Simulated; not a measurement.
# PdI2Cs2Br4F, r2SCAN +U: a self-consistent calculation at fixed positions

Program: an electronic-structure code (development build), plane waves with its own PAW datasets. The cell is a crystal's, with a point defect. It was generated, and needn't be a real material.

## Input

Lengths are in Å, energies in eV and positions fractional. Keys for the starting density, mixing and convergence are left out.

```yaml
crystal:
  lattice:
    - [-4.317133, 4.313335, 4.630878]
    - [4.296208, -4.313033, 4.611042]
    - [4.334332, 4.330231, -4.630596]
  atoms:
    - { symbol: Pd, position: [0.032833, 0.005338, 0.015131] }
    - { symbol: I, position: [0.357912, 0.375593, 0.012916] }
    - { symbol: I, position: [0.656419, 0.64019, 0.980608] }
    - { symbol: Cs, position: [0.710325, 0.233711, 0.479737] }
    - { symbol: Cs, position: [0.22053, 0.735527, 0.47991] }
    - { symbol: Br, position: [0.177674, 0.181401, 0.393676] }
    - { symbol: Br, position: [0.199308, 0.795202, 0.97327] }
    - { symbol: Br, position: [0.788205, 0.761662, 0.561152] }
    - { symbol: Br, position: [0.79578, 0.192806, 0.002055] }
    - { symbol: F, position: [0.772372, 0.569192, 0.315165] }
kpoints:
  mp_grid: { grid: [3, 3, 3], shift: [0.0, 0.5, 0.0] }
magnetization:
  spin_polarized: false
scf:
  occupations: { method: fermi_dirac, width: 0.0112 }
  lower_state_search: "off"
hamiltonian:
  pseudopotentials: { kind: paw }
  xc: r2scan
  hubbard:
    projectors: all-electron-ortho-atomic
    sites: [{ species: Pd, l: d, u_eff: 2.58 }]
total_charge: -1
basis:
  ecutwfc: 500
```

## Result

- Free energy: -45395.0866 eV per cell, -4539.5087 eV per atom (its zero depends on the PAW datasets)
- Energy extrapolated to zero smearing: -45395.0866 eV per cell
- Valence electrons: 106
- k-points at the start of the run: 14
- Spin: not polarised

Electrons near each atom are the smooth valence density's integral over a sphere (radii in Å: Pd 1.40, I 1.40, Cs 1.40, Br 1.40, F 0.96). The spheres may overlap, only waves up to 11 Å⁻¹ are summed, and the values aren't ionic charges.

| Atom | Electrons |
|---|---|
| Pd 1 | 17.44 |
| I 2 | 15.07 |
| I 3 | 15.06 |
| Cs 4 | 6.68 |
| Cs 5 | 6.69 |
| Br 6 | 6.25 |
| Br 7 | 6.25 |
| Br 8 | 6.32 |
| Br 9 | 6.10 |
| F 10 | 6.77 |

Eigenvalues of the Hubbard occupation matrices (for one spin):

- Pd 1 4d: 0.73 0.91 0.99 0.99 0.99

Long-wave Fourier components of the smooth valence density, as its integral over the cell times exp(-iG·r), in electrons:

| h k l | d, Å | Re | Im |
|---|---|---|---|
| 1 0 -1 | 6.322 | -0.46 | -2.61 |
| 1 0 0 | 6.313 | 6.20 | 4.37 |
| 0 1 -1 | 6.313 | 6.06 | -4.43 |
| 0 1 0 | 6.293 | -3.27 | 3.80 |
| 0 0 1 | 6.120 | 31.3 | -9.16 |
| 1 -1 0 | 6.095 | 36.0 | -11.1 |
| 1 1 -1 | 4.621 | 21.7 | -3.12 |
| 1 -1 1 | 4.322 | 28.5 | -0.83 |
| 1 -1 -1 | 4.315 | 38.1 | 4.97 |
| 1 1 -2 | 3.693 | 11.7 | 6.09 |
| 2 0 -1 | 3.688 | 12.8 | -5.64 |
| 1 1 0 | 3.682 | 14.7 | -6.54 |
| 0 2 -1 | 3.677 | 21.5 | 8.49 |
| 0 1 -2 | 3.573 | 4.89 | 5.35 |

This state isn't known to be the ground state.
